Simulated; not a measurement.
# H2Hf, r2SCAN: a self-consistent calculation at fixed positions

Program: an electronic-structure code (development build), plane waves with its own PAW datasets. The cell is strained, with displaced atoms. It was generated, and needn't be a real material.

## Input

Lengths are in Å, energies in eV and positions fractional. Keys for the starting density, mixing and convergence are left out.

```yaml
crystal:
  lattice:
    - [-1.732613, 1.753054, 2.162802]
    - [1.736567, -1.703943, 2.126788]
    - [1.736064, 1.707394, -2.123635]
  atoms:
    - { symbol: H, position: [0.752283, 0.251784, 0.489787] }
    - { symbol: H, position: [0.268533, 0.748218, 0.507377] }
    - { symbol: Hf, position: [0.015742, 0.026511, 0.00086] }
kpoints:
  mp_grid: { grid: [7, 7, 7], shift: [0.0, 0.0, 0.5] }
magnetization:
  spin_polarized: false
scf:
  occupations: { method: fermi_dirac }
  lower_state_search: "off"
hamiltonian:
  pseudopotentials: { kind: paw }
  xc: r2scan
basis:
  ecutwfc: 500
```

## Result

- Free energy: -15766.5271 eV per cell, -5255.5090 eV per atom (its zero depends on the PAW datasets)
- Energy extrapolated to zero smearing: -15766.5189 eV per cell
- Valence electrons: 28
- k-points at the start of the run: 172
- Spin: not polarised

Electrons near each atom are the smooth valence density's integral over a sphere (radii in Å: H 0.66, Hf 1.40). The spheres may overlap, only waves up to 11 Å⁻¹ are summed, and the values aren't ionic charges.

| Atom | Electrons |
|---|---|
| H 1 | 0.76 |
| H 2 | 0.76 |
| Hf 3 | 24.16 |

Long-wave Fourier components of the smooth valence density, as its integral over the cell times exp(-iG·r), in electrons:

| h k l | d, Å | Re | Im |
|---|---|---|---|
| 1 0 0 | 2.723 | 16.1 | -1.59 |
| 0 1 0 | 2.701 | 15.9 | -2.68 |
| 1 0 -1 | 2.696 | 16.0 | -1.49 |
| 0 1 -1 | 2.663 | 15.8 | -2.56 |
| 0 0 1 | 2.453 | 13.8 | -0.09 |
| 1 -1 0 | 2.449 | 13.7 | 1.09 |
| 1 1 -1 | 2.144 | 11.7 | -3.31 |
| 1 -1 -1 | 1.736 | 10.8 | 0.66 |
| 1 -1 1 | 1.730 | 10.7 | 0.57 |
| 1 1 0 | 1.629 | 9.51 | -2.44 |
| 2 0 -1 | 1.625 | 9.62 | -1.84 |
| 0 2 -1 | 1.601 | 9.08 | -2.85 |
| 1 1 -2 | 1.601 | 9.25 | -2.29 |
| 1 0 1 | 1.467 | 7.52 | -0.78 |

This state isn't known to be the ground state.
